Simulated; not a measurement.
# F6BaGa, r2SCAN: a self-consistent calculation at fixed positions

Program: an electronic-structure code (development build), plane waves with its own PAW datasets. The cell is a known structure type with other elements put in, then strained and with its atoms displaced. It was generated, and needn't be a real material.

## Input

Lengths are in Å, energies in eV and positions fractional. Keys for the starting density, mixing and convergence are left out.

```yaml
crystal:
  lattice:
    - [4.928614, 0.129873, -0.062264]
    - [-0.457178, 4.700713, -0.062791]
    - [-0.664791, -0.721566, 4.822885]
  atoms:
    - { symbol: F, position: [0.277582, 0.267772, 0.877939] }
    - { symbol: F, position: [0.897779, 0.269515, 0.246338] }
    - { symbol: F, position: [0.250913, 0.869447, 0.262485] }
    - { symbol: F, position: [0.725075, 0.725294, 0.131379] }
    - { symbol: F, position: [0.730551, 0.147543, 0.713406] }
    - { symbol: F, position: [0.147347, 0.726774, 0.742648] }
    - { symbol: Ba, position: [0.486472, 0.519016, 0.468376] }
    - { symbol: Ga, position: [0.00301, 0.001274, 0.023818] }
kpoints:
  mp_grid: { grid: [4, 4, 4], shift: [0.0, 0.5, 0.0] }
magnetization:
  spin_polarized: false
scf:
  occupations: { method: fermi_dirac }
  lower_state_search: "off"
hamiltonian:
  pseudopotentials: { kind: paw }
  xc: r2scan
basis:
  ecutwfc: 500
```

## Result

- Free energy: -14618.1969 eV per cell, -1827.2746 eV per atom (its zero depends on the PAW datasets)
- Energy extrapolated to zero smearing: -14618.0955 eV per cell
- Valence electrons: 65
- k-points at the start of the run: 32
- Spin: not polarised

Electrons near each atom are the smooth valence density's integral over a sphere (radii in Å: F 0.96, Ba 1.40, Ga 1.40). The spheres may overlap, only waves up to 11 Å⁻¹ are summed, and the values aren't ionic charges.

| Atom | Electrons |
|---|---|
| F 1 | 6.61 |
| F 2 | 6.79 |
| F 3 | 6.80 |
| F 4 | 6.69 |
| F 5 | 6.64 |
| F 6 | 6.66 |
| Ba 7 | 7.39 |
| Ga 8 | 13.29 |

Long-wave Fourier components of the smooth valence density, as its integral over the cell times exp(-iG·r), in electrons:

| h k l | d, Å | Re | Im |
|---|---|---|---|
| 1 0 0 | 4.852 | 10.6 | -2.03 |
| 0 0 1 | 4.803 | 11.4 | -3.28 |
| 0 1 0 | 4.652 | 9.38 | 0.15 |
| 1 0 -1 | 3.733 | 8.09 | 1.88 |
| 0 1 -1 | 3.643 | 6.09 | 0.53 |
| 1 -1 0 | 3.529 | 6.94 | 0.82 |
| 1 1 0 | 3.210 | 17.3 | -1.45 |
| 1 0 1 | 3.164 | 16.2 | -3.03 |
| 0 1 1 | 3.104 | 15.8 | -1.54 |
| 1 1 -1 | 2.986 | 15.2 | -0.22 |
| 1 -1 1 | 2.846 | 15.0 | -4.76 |
| 1 -1 -1 | 2.842 | 13.9 | 2.66 |
| 1 1 1 | 2.435 | -17.8 | -1.57 |
| 2 0 0 | 2.426 | -8.33 | -0.91 |

This state isn't known to be the ground state.
